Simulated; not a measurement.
# Eu2Se4, r2SCAN: a self-consistent calculation at fixed positions

Program: an electronic-structure code (development build), plane waves with its own PAW datasets. The cell is a known structure type with other elements put in, then strained and with its atoms displaced. It was generated, and needn't be a real material.

## Input

Lengths are in Å, energies in eV and positions fractional. Keys for the starting density, mixing and convergence are left out.

```yaml
crystal:
  lattice:
    - [5.488599, 0.024412, -0.046351]
    - [0.029392, 6.470358, -0.042138]
    - [-0.034599, -0.026125, 4.173723]
  atoms:
    - { symbol: Eu, position: [0.990453, 0.995469, 0.955691], spin: 7.0 }
    - { symbol: Eu, position: [0.490627, 0.489136, 0.484558], spin: -7.0 }
    - { symbol: Se, position: [0.209449, 0.352025, 0.016796] }
    - { symbol: Se, position: [0.778203, 0.638714, 0.99883] }
    - { symbol: Se, position: [0.736094, 0.12871, 0.494238] }
    - { symbol: Se, position: [0.285961, 0.861785, 0.526458] }
kpoints:
  mp_grid: { grid: [4, 3, 4], shift: [0.0, 0.5, 0.5] }
magnetization:
  spin_polarized: true
scf:
  occupations: { method: gaussian, width: 0.0525 }
hamiltonian:
  pseudopotentials: { kind: paw }
  xc: r2scan
basis:
  ecutwfc: 500
```

## Result

- Free energy: -39477.7996 eV per cell, -6579.6333 eV per atom (its zero depends on the PAW datasets)
- Energy extrapolated to zero smearing: -39477.7968 eV per cell
- Valence electrons: 98
- k-points at the start of the run: 24
- Spin: collinear
- Total spin moment of the cell: about -0.1 μB

Electrons near each atom are the smooth valence density's integral over a sphere (radii in Å: Eu 1.40, Se 1.40). The spheres may overlap, only waves up to 11 Å⁻¹ are summed, and the values aren't ionic charges. The spin moments are the program's own, from other spheres that don't overlap.

| Atom | Electrons | Spin moment, μB |
|---|---|---|
| Eu 1 | 15.11 | 6.24 |
| Eu 2 | 14.95 | -6.33 |
| Se 3 | 15.17 | 0.13 |
| Se 4 | 15.13 | 0.16 |
| Se 5 | 15.21 | -0.16 |
| Se 6 | 15.15 | -0.14 |

Long-wave Fourier components of the smooth valence density, as its integral over the cell times exp(-iG·r), in electrons:

| h k l | d, Å | Re | Im |
|---|---|---|---|
| 0 1 0 | 6.470 | 1.44 | -0.52 |
| 1 0 0 | 5.488 | 1.67 | 0.55 |
| 1 1 0 | 4.203 | 17.5 | 0.40 |
| 0 0 1 | 4.173 | -0.30 | 2.60 |
| 1 -1 0 | 4.167 | 19.2 | 2.59 |
| 0 1 -1 | 3.527 | -6.26 | -5.48 |
| 0 1 1 | 3.487 | -12.4 | 6.03 |
| 1 0 -1 | 3.349 | 28.3 | -2.22 |
| 1 0 1 | 3.295 | 29.6 | 4.27 |
| 0 2 0 | 3.235 | 12.7 | 1.52 |
| 1 1 -1 | 2.993 | -35.5 | -4.87 |
| 1 -1 -1 | 2.955 | 29.3 | -1.14 |
| 1 -1 1 | 2.942 | 33.1 | -1.67 |
| 1 1 1 | 2.931 | -30.9 | 2.21 |

This state isn't known to be the ground state.
